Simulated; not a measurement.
# Y2Cd2Cs2Se6, a composed functional: a self-consistent calculation at fixed positions

Program: an electronic-structure code (development build), plane waves with its own PAW datasets. The cell is a known structure type with other elements put in, at an estimated volume. It was generated, and needn't be a real material.

## Input

Lengths are in Å, energies in eV and positions fractional. Keys for the starting density, mixing and convergence are left out.

```yaml
crystal:
  lattice:
    - [4.314362, 0.0, 0.0]
    - [2.157181, -7.746052, 0.0]
    - [0.0, 0.0, -11.231126]
  atoms:
    - { symbol: "Y", position: [0.0, 0.0, 0.0] }
    - { symbol: "Y", position: [0.0, 0.0, 0.5] }
    - { symbol: Cd, position: [0.45987, 0.08026, 0.75] }
    - { symbol: Cd, position: [0.54013, 0.91974, 0.25] }
    - { symbol: Cs, position: [0.74216, 0.51568, 0.75] }
    - { symbol: Cs, position: [0.25784, 0.48432, 0.25] }
    - { symbol: Se, position: [0.06045, 0.8791, 0.75] }
    - { symbol: Se, position: [0.93955, 0.1209, 0.25] }
    - { symbol: Se, position: [0.37639, 0.24722, 0.94648] }
    - { symbol: Se, position: [0.62361, 0.75278, 0.44648] }
    - { symbol: Se, position: [0.62361, 0.75278, 0.05352] }
    - { symbol: Se, position: [0.37639, 0.24722, 0.55352] }
kpoints:
  mp_grid: { grid: [4, 3, 2], shift: [0.0, 0.0, 0.0] }
magnetization:
  spin_polarized: false
scf:
  occupations: { method: fermi_dirac }
  lower_state_search: "off"
hamiltonian:
  pseudopotentials: { kind: paw }
  xc: { exchange: { rpbe: 0.13, rpw86: 0.87 }, correlation: lda }
basis:
  ecutwfc: 420
```

## Result

- Free energy: -69363.0411 eV per cell, -5780.2534 eV per atom (its zero depends on the PAW datasets)
- Energy extrapolated to zero smearing: -69363.0411 eV per cell
- Valence electrons: 176
- k-points at the start of the run: 14
- Spin: not polarised

Electrons near each atom are the smooth valence density's integral over a sphere (radii in Å: Y 1.40, Cd 1.40, Cs 1.40, Se 1.40). The spheres may overlap, only waves up to 11 Å⁻¹ are summed, and the values aren't ionic charges.

| Atom | Electrons |
|---|---|
| Y 1 | 8.73 |
| Y 2 | 8.73 |
| Cd 3 | 18.91 |
| Cd 4 | 18.91 |
| Cs 5 | 6.70 |
| Cs 6 | 6.70 |
| Se 7 | 15.18 |
| Se 8 | 15.18 |
| Se 9 | 15.13 |
| Se 10 | 15.13 |
| Se 11 | 15.13 |
| Se 12 | 15.13 |

Long-wave Fourier components of the smooth valence density, as its integral over the cell times exp(-iG·r), in electrons:

| h k l | d, Å | Re | Im |
|---|---|---|---|
| 0 1 0 | 7.746 | 59.6 | 0.00 |
| 0 1 1 | 6.377 | 15.3 | 0.00 |
| 0 1 -1 | 6.377 | -15.3 | 0.00 |
| 0 0 2 | 5.616 | -14.5 | 0.00 |
| 0 1 2 | 4.546 | -22.1 | 0.00 |
| 0 1 -2 | 4.546 | -22.1 | 0.00 |
| 1 0 0 | 4.156 | -30.4 | 0.00 |
| 1 1 0 | 4.156 | -30.4 | 0.00 |
| 1 0 1 | 3.898 | 19.8 | 0.00 |
| 1 0 -1 | 3.898 | -19.8 | 0.00 |
| 1 1 1 | 3.898 | -19.8 | 0.00 |
| 1 1 -1 | 3.898 | 19.8 | 0.00 |
| 0 2 0 | 3.873 | -10.6 | 0.00 |
| 0 2 1 | 3.661 | 3.14 | 0.00 |

This state isn't known to be the ground state.
